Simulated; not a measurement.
# Nd4InGe4Ni2, r2SCAN: a self-consistent calculation at fixed positions

Program: an electronic-structure code (development build), plane waves with its own PAW datasets. The cell is a known structure type with other elements put in, then strained and with its atoms displaced. It was generated, and needn't be a real material.

## Input

Lengths are in Å, energies in eV and positions fractional. Keys for the starting density, mixing and convergence are left out.

```yaml
crystal:
  lattice:
    - [-0.014729, 4.397298, -0.013139]
    - [7.970102, -2.225545, 0.07393]
    - [2.252752, 0.012897, -7.008682]
  atoms:
    - { symbol: Nd, position: [0.40385, 0.81183, 0.400938], spin: 3.0 }
    - { symbol: Nd, position: [0.597198, 0.18606, 0.600029], spin: 3.0 }
    - { symbol: Nd, position: [0.324527, 0.67784, 0.947998], spin: 3.0 }
    - { symbol: Nd, position: [0.623057, 0.30221, 0.071], spin: 3.0 }
    - { symbol: In, position: [0.994387, 0.994171, 0.001841] }
    - { symbol: Ge, position: [0.211292, 0.40649, 0.72298] }
    - { symbol: Ge, position: [0.790938, 0.586218, 0.269508] }
    - { symbol: Ge, position: [0.078054, 0.128319, 0.338134] }
    - { symbol: Ge, position: [0.920333, 0.877269, 0.662239] }
    - { symbol: Ni, position: [0.190651, 0.442502, 0.356421], spin: 2.0 }
    - { symbol: Ni, position: [0.788191, 0.558045, 0.638044], spin: 2.0 }
kpoints:
  mp_grid: { grid: [4, 3, 3], shift: [0.5, 0.5, 0.5] }
magnetization:
  spin_polarized: true
scf:
  occupations: { method: fermi_dirac }
hamiltonian:
  pseudopotentials: { kind: paw }
  xc: r2scan
basis:
  ecutwfc: 500
```

## Result

- Free energy: -63903.5243 eV per cell, -5809.4113 eV per atom (its zero depends on the PAW datasets)
- Energy extrapolated to zero smearing: -63903.3609 eV per cell
- Valence electrons: 161
- k-points at the start of the run: 18
- Spin: collinear
- Total spin moment of the cell: about 13.1 μB

Electrons near each atom are the smooth valence density's integral over a sphere (radii in Å: Nd 1.40, In 1.40, Ge 1.40, Ni 1.38). The spheres may overlap, only waves up to 11 Å⁻¹ are summed, and the values aren't ionic charges. The spin moments are the program's own, from other spheres that don't overlap.

| Atom | Electrons | Spin moment, μB |
|---|---|---|
| Nd 1 | 11.53 | 3.19 |
| Nd 2 | 11.53 | 3.16 |
| Nd 3 | 11.53 | 3.24 |
| Nd 4 | 11.54 | 3.21 |
| In 5 | 11.44 | -0.01 |
| Ge 6 | 13.04 | -0.02 |
| Ge 7 | 13.08 | -0.03 |
| Ge 8 | 13.10 | -0.03 |
| Ge 9 | 13.06 | -0.03 |
| Ni 10 | 17.66 | -0.13 |
| Ni 11 | 17.58 | -0.11 |

Long-wave Fourier components of the smooth valence density, as its integral over the cell times exp(-iG·r), in electrons:

| h k l | d, Å | Re | Im |
|---|---|---|---|
| 0 1 0 | 7.601 | -23.9 | -0.86 |
| 0 0 1 | 7.027 | -24.7 | -1.84 |
| 0 1 1 | 6.154 | 2.93 | 1.65 |
| 0 1 -1 | 4.531 | 16.9 | -0.30 |
| 1 -1 0 | 4.233 | 15.3 | -0.44 |
| 1 0 0 | 4.215 | 19.0 | -0.71 |
| 0 2 1 | 3.858 | -19.3 | -0.47 |
| 0 2 0 | 3.801 | 17.1 | -0.64 |
| 1 0 1 | 3.764 | -16.0 | -2.33 |
| 1 -1 -1 | 3.757 | -8.48 | -3.07 |
| 0 1 2 | 3.628 | 18.6 | 2.34 |
| 0 0 2 | 3.514 | -11.0 | -2.73 |
| 1 -1 1 | 3.508 | 6.86 | 1.01 |
| 1 0 -1 | 3.482 | 4.96 | -1.13 |

A later search on this cell and these settings reached a state 3.8 meV per atom lower, so the state above isn't the ground state. An open f shell has many self-consistent states, and a run often ends in a higher one.
